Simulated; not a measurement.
# O8Mg2Na4Si2, a composed functional: a self-consistent calculation at fixed positions

Program: an electronic-structure code (development build), plane waves with its own PAW datasets. The cell is strained, with displaced atoms. It was generated, and needn't be a real material.

## Input

Lengths are in Å, energies in eV and positions fractional. Keys for the starting density, mixing and convergence are left out.

```yaml
crystal:
  lattice:
    - [7.107435, -0.198493, -0.010712]
    - [-0.155172, 5.476646, 0.030397]
    - [-0.005246, 0.029077, 5.011444]
  atoms:
    - { symbol: O, position: [0.708271, 0.58402, 0.437764] }
    - { symbol: O, position: [0.226324, 0.429204, 0.929343] }
    - { symbol: O, position: [0.291627, 0.735474, 0.324998] }
    - { symbol: O, position: [0.77724, 0.290869, 0.809713] }
    - { symbol: Mg, position: [0.029787, 0.185479, 0.952258] }
    - { symbol: Mg, position: [0.485524, 0.829174, 0.519172] }
    - { symbol: O, position: [0.937406, 0.209769, 0.388605] }
    - { symbol: O, position: [0.41818, 0.765685, 0.843126] }
    - { symbol: O, position: [0.5422, 0.165281, 0.385182] }
    - { symbol: O, position: [0.078165, 0.82852, 0.941766] }
    - { symbol: Na, position: [0.513772, 0.174465, 0.96782] }
    - { symbol: Na, position: [0.011951, 0.787527, 0.511803] }
    - { symbol: Na, position: [0.761144, 0.684002, 0.970575] }
    - { symbol: Na, position: [0.241914, 0.308005, 0.499258] }
    - { symbol: Si, position: [0.239256, 0.671371, 0.001415] }
    - { symbol: Si, position: [0.744106, 0.326871, 0.534779] }
kpoints:
  mp_grid: { grid: [3, 4, 4], shift: [0.0, 0.0, 0.0] }
magnetization:
  spin_polarized: false
scf:
  occupations: { method: methfessel_paxton, width: 0.0511 }
  lower_state_search: "off"
hamiltonian:
  pseudopotentials: { kind: paw }
  xc: { exchange: r2scan, correlation: pbesol }
basis:
  ecutwfc: 500
```

## Result

- Free energy: -15676.6116 eV per cell, -979.7882 eV per atom (its zero depends on the PAW datasets)
- Energy extrapolated to zero smearing: -15676.6116 eV per cell
- Valence electrons: 112
- k-points at the start of the run: 26
- Spin: not polarised

Electrons near each atom are the smooth valence density's integral over a sphere (radii in Å: O 0.95, Mg 1.40, Na 1.40, Si 1.40). The spheres may overlap, only waves up to 11 Å⁻¹ are summed, and the values aren't ionic charges.

| Atom | Electrons |
|---|---|
| O 1 | 5.95 |
| O 2 | 6.15 |
| O 3 | 5.93 |
| O 4 | 6.10 |
| Mg 5 | 9.54 |
| Mg 6 | 10.78 |
| O 7 | 5.79 |
| O 8 | 6.04 |
| O 9 | 5.80 |
| O 10 | 6.02 |
| Na 11 | 8.60 |
| Na 12 | 8.48 |
| Na 13 | 8.33 |
| Na 14 | 8.43 |
| Si 15 | 9.50 |
| Si 16 | 8.15 |

Long-wave Fourier components of the smooth valence density, as the integral over the cell of the density times exp(-iG·r), in electrons:

| h k l | d, Å | Re | Im |
|---|---|---|---|
| 1 0 0 | 7.099 | -0.51 | -4.35 |
| 0 1 0 | 5.470 | 0.15 | 1.11 |
| 0 0 1 | 5.011 | -1.51 | 7.17 |
| 1 -1 0 | 4.456 | -5.81 | 2.44 |
| 1 1 0 | 4.220 | 1.53 | -6.19 |
| 1 0 -1 | 4.098 | 7.16 | -1.46 |
| 1 0 1 | 4.090 | 4.62 | 1.45 |
| 0 1 1 | 3.716 | -0.14 | -6.25 |
| 0 1 -1 | 3.675 | -0.42 | -4.35 |
| 2 0 0 | 3.550 | 6.79 | -2.22 |
| 1 -1 -1 | 3.347 | 5.13 | -1.22 |
| 1 -1 1 | 3.313 | 0.53 | -0.98 |
| 1 1 1 | 3.240 | 4.37 | 3.35 |
| 1 1 -1 | 3.216 | -1.10 | 3.26 |

This state isn't known to be the ground state.
